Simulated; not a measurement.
# MnN, PBE: a self-consistent calculation at fixed positions

Program: an electronic-structure code (development build), plane waves with its own PAW datasets. The system is an isolated atom, molecule or cluster in a periodic box.

## Input

Lengths are in Å, energies in eV and positions fractional. Keys for the starting density, mixing and convergence are left out.

```yaml
crystal:
  lattice:
    - [8.395302, 0.0, 0.0]
    - [0.0, 6.076026, 0.0]
    - [0.0, 0.0, 8.141193]
  atoms:
    - { symbol: Mn, position: [0.937973, 0.747715, 0.596072] }
    - { symbol: "N", position: [0.156888, 0.648521, 0.564972] }
kpoints:
  mp_grid: { grid: [1, 1, 1], shift: [0.0, 0.0, 0.0] }
magnetization:
  spin_polarized: false
scf:
  occupations: { method: fermi_dirac }
  lower_state_search: "off"
hamiltonian:
  pseudopotentials: { kind: paw }
  xc: pbe
basis:
  ecutwfc: 420
```

## Result

- Free energy: -4274.0607 eV per cell, -2137.0304 eV per atom (its zero depends on the PAW datasets)
- Energy extrapolated to zero smearing: -4273.8618 eV per cell
- Valence electrons: 20
- k-points at the start of the run: 1
- Spin: not polarised

Electrons near each atom are the smooth valence density's integral over a sphere (radii in Å: Mn 1.40, N 1.02). The spheres may overlap, only waves up to 11 Å⁻¹ are summed, and the values aren't ionic charges.

| Atom | Electrons |
|---|---|
| Mn 1 | 14.00 |
| N 2 | 4.29 |

Long-wave Fourier components of the smooth valence density, as its integral over the cell times exp(-iG·r), in electrons:

| h k l | d, Å | Re | Im |
|---|---|---|---|
| 1 0 0 | 8.395 | 15.7 | 1.02 |
| 0 0 1 | 8.141 | -15.9 | 9.79 |
| 0 1 0 | 6.076 | -3.05 | 17.0 |
| 1 0 1 | 5.845 | -13.7 | 7.46 |
| 1 0 -1 | 5.845 | -11.2 | -8.46 |
| 1 1 0 | 4.922 | -3.40 | 15.7 |
| 1 -1 0 | 4.922 | 0.08 | -11.7 |
| 0 1 1 | 4.869 | -5.91 | -14.7 |
| 0 1 -1 | 4.869 | 11.1 | -12.4 |
| 1 1 1 | 4.212 | -5.23 | -14.7 |
| 1 1 -1 | 4.212 | 10.4 | -10.6 |
| 1 -1 1 | 4.212 | 6.57 | 9.91 |
| 1 -1 -1 | 4.212 | -6.10 | 8.36 |
| 2 0 0 | 4.198 | 7.26 | 4.62 |

This state isn't known to be the ground state.
